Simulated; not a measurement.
# PdSr15O16, PBEsol +U: a self-consistent calculation at fixed positions

Program: an electronic-structure code (development build), plane waves with its own PAW datasets. The cell is a crystal's, with a point defect. It was generated, and needn't be a real material.

## Input

Lengths are in Å, energies in eV and positions fractional. Keys for the starting density, mixing and convergence are left out.

```yaml
crystal:
  lattice:
    - [-5.20782021, 5.20782021, 5.20782021]
    - [5.20782021, -5.20782021, 5.20782021]
    - [5.20782021, 5.20782021, -5.20782021]
  atoms:
    - { symbol: Pd, position: [0.0, 0.0, 0.0], spin: 2.0 }
    - { symbol: Sr, position: [0.0, 0.25, 0.75] }
    - { symbol: Sr, position: [0.0, 0.5, 0.5] }
    - { symbol: Sr, position: [0.0, 0.75, 0.25] }
    - { symbol: Sr, position: [0.25, 0.0, 0.75] }
    - { symbol: Sr, position: [0.25, 0.25, 0.5] }
    - { symbol: Sr, position: [0.25, 0.5, 0.25] }
    - { symbol: Sr, position: [0.25, 0.75, 0.0] }
    - { symbol: Sr, position: [0.5, 0.0, 0.5] }
    - { symbol: Sr, position: [0.5, 0.25, 0.25] }
    - { symbol: Sr, position: [0.5, 0.5, 0.0] }
    - { symbol: Sr, position: [0.5, 0.75, 0.75] }
    - { symbol: Sr, position: [0.75, 0.0, 0.25] }
    - { symbol: Sr, position: [0.75, 0.25, 0.0] }
    - { symbol: Sr, position: [0.75, 0.5, 0.75] }
    - { symbol: Sr, position: [0.75, 0.75, 0.5] }
    - { symbol: O, position: [0.5, 0.5, 0.5] }
    - { symbol: O, position: [0.5, 0.75, 0.25] }
    - { symbol: O, position: [0.5, 0.0, 0.0] }
    - { symbol: O, position: [0.5, 0.25, 0.75] }
    - { symbol: O, position: [0.75, 0.5, 0.25] }
    - { symbol: O, position: [0.739228043, 0.739228043, 0.0] }
    - { symbol: O, position: [0.739228043, 0.0, 0.739228043] }
    - { symbol: O, position: [0.75, 0.25, 0.5] }
    - { symbol: O, position: [0.0, 0.5, 0.0] }
    - { symbol: O, position: [0.0, 0.739228043, 0.739228043] }
    - { symbol: O, position: [0.0, 0.0, 0.5] }
    - { symbol: O, position: [0.0, 0.260771957, 0.260771957] }
    - { symbol: O, position: [0.25, 0.5, 0.75] }
    - { symbol: O, position: [0.25, 0.75, 0.5] }
    - { symbol: O, position: [0.260771957, 0.0, 0.260771957] }
    - { symbol: O, position: [0.260771957, 0.260771957, 0.0] }
kpoints:
  mp_grid: { grid: [3, 3, 3], shift: [0.0, 0.0, 0.0] }
magnetization:
  spin_polarized: true
scf:
  occupations: { method: fermi_dirac }
hamiltonian:
  pseudopotentials: { kind: paw }
  xc: pbesol
  hubbard:
    projectors: all-electron-ortho-atomic
    sites: [{ species: Pd, l: d, u_eff: 6.35 }]
basis:
  ecutwfc: 420
```

## Result

- Free energy: -68303.5181 eV per cell, -2134.4849 eV per atom (its zero depends on the PAW datasets)
- Energy extrapolated to zero smearing: -68303.3975 eV per cell
- Valence electrons: 264
- k-points at the start of the run: 14 (the crystal's symmetry wasn't imposed)
- Spin: collinear

Electrons near each atom are the smooth valence density's integral over a sphere (radii in Å: Pd 1.40, Sr 1.40, O 0.95). The spheres may overlap, only waves up to 11 Å⁻¹ are summed, and the values aren't ionic charges. The spin moments are the program's own, from other spheres that don't overlap.

| Atom | Electrons | Spin moment, μB |
|---|---|---|
| Pd 1 | 16.72 | 0.91 |
| Sr 2 | 8.11 | 0.00 |
| Sr 3 | 8.15 | 0.01 |
| Sr 4 | 8.11 | 0.00 |
| Sr 5 | 8.11 | 0.00 |
| Sr 6 | 8.11 | 0.00 |
| Sr 7 | 8.11 | 0.00 |
| Sr 8 | 8.11 | 0.00 |
| Sr 9 | 8.15 | 0.01 |
| Sr 10 | 8.11 | 0.00 |
| Sr 11 | 8.15 | 0.00 |
| Sr 12 | 8.11 | 0.00 |
| Sr 13 | 8.11 | 0.00 |
| Sr 14 | 8.11 | 0.00 |
| Sr 15 | 8.11 | 0.00 |
| Sr 16 | 8.11 | 0.00 |
| O 17 | 5.58 | 0.00 |
| O 18 | 5.58 | 0.00 |
| O 19 | 5.58 | 0.00 |
| O 20 | 5.58 | 0.00 |
| O 21 | 5.58 | 0.00 |
| O 22 | 5.55 | 0.01 |
| O 23 | 5.53 | 0.11 |
| O 24 | 5.58 | 0.00 |
| O 25 | 5.58 | 0.00 |
| O 26 | 5.53 | 0.11 |
| O 27 | 5.58 | 0.00 |
| O 28 | 5.53 | 0.11 |
| O 29 | 5.58 | 0.00 |
| O 30 | 5.58 | 0.00 |
| O 31 | 5.53 | 0.11 |
| O 32 | 5.55 | 0.01 |

Eigenvalues of the Hubbard occupation matrices (spin up; spin down):

- Pd 1 4d: 0.99 0.99 1.00 1.00 1.00; 0.14 0.93 1.00 1.00 1.00

Long-wave Fourier components of the smooth valence density, as its integral over the cell times exp(-iG·r), in electrons:

| h k l | d, Å | Re | Im |
|---|---|---|---|
| 0 0 1 | 7.365 | 6.50 | 0.00 |
| 0 1 0 | 7.365 | 6.47 | 0.00 |
| 0 1 -1 | 7.365 | 6.47 | 0.00 |
| 1 0 0 | 7.365 | 6.47 | 0.00 |
| 1 0 -1 | 7.365 | 6.47 | 0.00 |
| 1 -1 0 | 7.365 | 6.50 | 0.00 |
| 1 1 -1 | 5.208 | 8.05 | 0.00 |
| 1 -1 1 | 5.208 | 8.07 | 0.00 |
| 1 -1 -1 | 5.208 | 8.07 | 0.00 |
| 1 1 0 | 4.252 | 6.45 | 0.00 |
| 0 1 -2 | 4.252 | 6.44 | 0.00 |
| 0 2 -1 | 4.252 | 6.45 | 0.00 |
| 1 0 1 | 4.252 | 6.44 | 0.00 |
| 1 1 -2 | 4.252 | 6.45 | 0.00 |

This state isn't known to be the ground state.
